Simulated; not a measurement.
# Ag4W2, a composed functional: a self-consistent calculation at fixed positions

Program: an electronic-structure code (development build), plane waves with its own PAW datasets. The cell is a known structure type with other elements put in, at an estimated volume. It was generated, and needn't be a real material.

## Input

Lengths are in Å, energies in eV and positions fractional. Keys for the starting density, mixing and convergence are left out.

```yaml
crystal:
  lattice:
    - [0.0, 3.849395, 3.849395]
    - [3.849395, 0.0, 3.849395]
    - [3.849395, 3.849395, 0.0]
  atoms:
    - { symbol: Ag, position: [0.625, 0.625, 0.625] }
    - { symbol: Ag, position: [0.125, 0.625, 0.625] }
    - { symbol: Ag, position: [0.625, 0.625, 0.125] }
    - { symbol: Ag, position: [0.625, 0.125, 0.625] }
    - { symbol: W, position: [0.0, 0.0, 0.0] }
    - { symbol: W, position: [0.25, 0.25, 0.25] }
kpoints:
  mp_grid: { grid: [4, 4, 4], shift: [0.0, 0.0, 0.0] }
magnetization:
  spin_polarized: false
scf:
  occupations: { method: fermi_dirac }
  lower_state_search: "off"
hamiltonian:
  pseudopotentials: { kind: paw }
  xc: { exchange: r2scan, correlation: pbesol }
basis:
  ecutwfc: 500
```

## Result

- Free energy: -51262.2443 eV per cell, -8543.7074 eV per atom (its zero depends on the PAW datasets)
- Energy extrapolated to zero smearing: -51262.1585 eV per cell
- Valence electrons: 104
- k-points at the start of the run: 8
- Spin: not polarised

Electrons near each atom are the smooth valence density's integral over a sphere (radii in Å: Ag 1.40, W 1.40). The spheres may overlap, only waves up to 11 Å⁻¹ are summed, and the values aren't ionic charges.

| Atom | Electrons |
|---|---|
| Ag 1 | 18.21 |
| Ag 2 | 18.21 |
| Ag 3 | 18.21 |
| Ag 4 | 18.21 |
| W 5 | 11.82 |
| W 6 | 11.82 |

Long-wave Fourier components of the smooth valence density, as its integral over the cell times exp(-iG·r), in electrons:

| h k l | d, Å | Re | Im |
|---|---|---|---|
| 0 0 1 | 4.445 | -11.9 | 11.9 |
| 0 1 0 | 4.445 | -11.9 | 11.9 |
| 1 0 0 | 4.445 | -11.9 | 11.9 |
| 1 1 1 | 4.445 | -11.9 | -11.9 |
| 0 1 -1 | 2.722 | 12.8 | 0.00 |
| 1 0 -1 | 2.722 | 12.8 | 0.00 |
| 1 1 2 | 2.722 | 12.8 | 0.00 |
| 1 -1 0 | 2.722 | 12.8 | 0.00 |
| 1 2 1 | 2.722 | 12.8 | 0.00 |
| 2 1 1 | 2.722 | 12.8 | 0.00 |
| 0 1 2 | 2.321 | 19.2 | 19.2 |
| 0 2 1 | 2.321 | 19.2 | 19.2 |
| 1 0 2 | 2.321 | 19.2 | 19.2 |
| 1 1 -1 | 2.321 | 19.2 | -19.2 |

This state isn't known to be the ground state.
